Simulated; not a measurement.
# Mg4Li4N4, PBE: a self-consistent calculation at fixed positions

Program: an electronic-structure code (development build), plane waves with its own PAW datasets. The cell is a slab in vacuum. It was generated, and needn't be a real material.

## Input

Lengths are in Å, energies in eV and positions fractional. Keys for the starting density, mixing and convergence are left out.

```yaml
crystal:
  lattice:
    - [5.129399, 0.0, 0.0]
    - [0.205999, -7.120661, 0.0]
    - [0.0, 0.0, 17.41610099]
  atoms:
    - { symbol: Mg, position: [0.982814, 0.139833, 0.44961733] }
    - { symbol: Mg, position: [0.481535, 0.349915, 0.54873889] }
    - { symbol: Mg, position: [0.52465, 0.646557, 0.44991076] }
    - { symbol: Mg, position: [0.024813, 0.857859, 0.55119868] }
    - { symbol: Li, position: [0.464735, 0.092262, 0.45139696] }
    - { symbol: Li, position: [0.973412, 0.405395, 0.54968259] }
    - { symbol: Li, position: [0.030932, 0.592004, 0.44880132] }
    - { symbol: Li, position: [0.538697, 0.906247, 0.54841828] }
    - { symbol: "N", position: [0.739298, 0.379547, 0.45098851] }
    - { symbol: "N", position: [0.245614, 0.125825, 0.54634069] }
    - { symbol: "N", position: [0.770397, 0.87757, 0.44998956] }
    - { symbol: "N", position: [0.266998, 0.625832, 0.54925965] }
kpoints:
  mp_grid: { grid: [4, 3, 1], shift: [0.5, 0.5, 0.0] }
magnetization:
  spin_polarized: false
scf:
  occupations: { method: fermi_dirac }
hamiltonian:
  pseudopotentials: { kind: paw }
  xc: pbe
basis:
  ecutwfc: 420
```

## Result

- Free energy: -10050.9929 eV per cell, -837.5827 eV per atom (its zero depends on the PAW datasets)
- Energy extrapolated to zero smearing: -10050.9898 eV per cell
- Valence electrons: 72
- k-points at the start of the run: 6
- Spin: not polarised

Electrons near each atom are the smooth valence density's integral over a sphere (radii in Å: Mg 1.40, Li 1.40, N 1.02). The spheres may overlap, only waves up to 11 Å⁻¹ are summed, and the values aren't ionic charges.

| Atom | Electrons |
|---|---|
| Mg 1 | 9.28 |
| Mg 2 | 9.31 |
| Mg 3 | 9.26 |
| Mg 4 | 9.27 |
| Li 5 | 3.14 |
| Li 6 | 3.01 |
| Li 7 | 3.01 |
| Li 8 | 3.08 |
| N 9 | 4.70 |
| N 10 | 4.73 |
| N 11 | 4.70 |
| N 12 | 4.70 |

Long-wave Fourier components of the smooth valence density, as its integral over the cell times exp(-iG·r), in electrons:

| h k l | d, Å | Re | Im |
|---|---|---|---|
| 0 0 1 | 17.416 | -67.6 | -0.17 |
| 0 0 2 | 8.708 | 55.6 | 0.28 |
| 0 1 0 | 7.121 | 0.60 | 0.00 |
| 0 1 1 | 6.591 | -0.54 | 0.09 |
| 0 1 -1 | 6.591 | -0.60 | 0.04 |
| 0 0 3 | 5.805 | -38.5 | -0.29 |
| 0 1 2 | 5.512 | 0.39 | -0.28 |
| 0 1 -2 | 5.512 | 0.57 | -0.17 |
| 1 0 0 | 5.127 | -0.04 | -0.11 |
| 1 0 1 | 4.918 | 6.86 | -0.02 |
| 1 0 -1 | 4.918 | -6.67 | 0.28 |
| 0 1 3 | 4.500 | -0.15 | 0.52 |
| 0 1 -3 | 4.500 | -0.52 | 0.35 |
| 1 0 2 | 4.418 | -12.5 | 0.09 |

This state isn't known to be the ground state.
